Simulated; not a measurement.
# F6PAgCs2, r2SCAN: a self-consistent calculation at fixed positions

Program: an electronic-structure code (development build), plane waves with its own PAW datasets. The cell is a known structure type with other elements put in, at an estimated volume. It was generated, and needn't be a real material.

## Input

Lengths are in Å, energies in eV and positions fractional. Keys for the starting density, mixing and convergence are left out.

```yaml
crystal:
  lattice:
    - [0.0, 4.482287, 4.482287]
    - [4.482287, 0.0, 4.482287]
    - [4.482287, 4.482287, 0.0]
  atoms:
    - { symbol: F, position: [0.77, 0.23, 0.23] }
    - { symbol: F, position: [0.23, 0.77, 0.23] }
    - { symbol: F, position: [0.23, 0.77, 0.77] }
    - { symbol: F, position: [0.77, 0.23, 0.77] }
    - { symbol: F, position: [0.23, 0.23, 0.77] }
    - { symbol: F, position: [0.77, 0.77, 0.23] }
    - { symbol: P, position: [0.5, 0.5, 0.5] }
    - { symbol: Ag, position: [0.0, 0.0, 0.0] }
    - { symbol: Cs, position: [0.25, 0.25, 0.25] }
    - { symbol: Cs, position: [0.75, 0.75, 0.75] }
kpoints:
  mp_grid: { grid: [4, 4, 4], shift: [0.0, 0.0, 0.0] }
magnetization:
  spin_polarized: false
scf:
  occupations: { method: fermi_dirac, width: 0.0321 }
  lower_state_search: "off"
hamiltonian:
  pseudopotentials: { kind: paw }
  xc: r2scan
basis:
  ecutwfc: 500
```

## Result

- Free energy: -24594.1862 eV per cell, -2459.4186 eV per atom (its zero depends on the PAW datasets)
- Energy extrapolated to zero smearing: -24594.1855 eV per cell
- Valence electrons: 84
- k-points at the start of the run: 8
- Spin: not polarised

Electrons near each atom are the smooth valence density's integral over a sphere (radii in Å: F 0.96, P 1.39, Ag 1.40, Cs 1.40). The spheres may overlap, only waves up to 11 Å⁻¹ are summed, and the values aren't ionic charges.

| Atom | Electrons |
|---|---|
| F 1 | 6.67 |
| F 2 | 6.67 |
| F 3 | 6.67 |
| F 4 | 6.67 |
| F 5 | 6.67 |
| F 6 | 6.67 |
| P 7 | 3.50 |
| Ag 8 | 18.39 |
| Cs 9 | 6.69 |
| Cs 10 | 6.69 |

Long-wave Fourier components of the smooth valence density, as its integral over the cell times exp(-iG·r), in electrons:

| h k l | d, Å | Re | Im |
|---|---|---|---|
| 0 0 1 | 5.176 | 17.9 | 0.00 |
| 0 1 0 | 5.176 | 17.9 | 0.00 |
| 1 0 0 | 5.176 | 17.9 | 0.00 |
| 1 1 1 | 5.176 | 17.9 | 0.00 |
| 0 1 1 | 4.482 | 20.8 | 0.00 |
| 1 0 1 | 4.482 | 20.8 | 0.00 |
| 1 1 0 | 4.482 | 20.8 | 0.00 |
| 0 1 -1 | 3.170 | 10.7 | 0.00 |
| 1 0 -1 | 3.170 | 10.7 | 0.00 |
| 1 1 2 | 3.170 | 10.7 | 0.00 |
| 1 2 1 | 3.170 | 10.7 | 0.00 |
| 1 -1 0 | 3.170 | 10.7 | 0.00 |
| 2 1 1 | 3.170 | 10.7 | 0.00 |
| 0 1 2 | 2.703 | 9.24 | 0.00 |

This state isn't known to be the ground state.
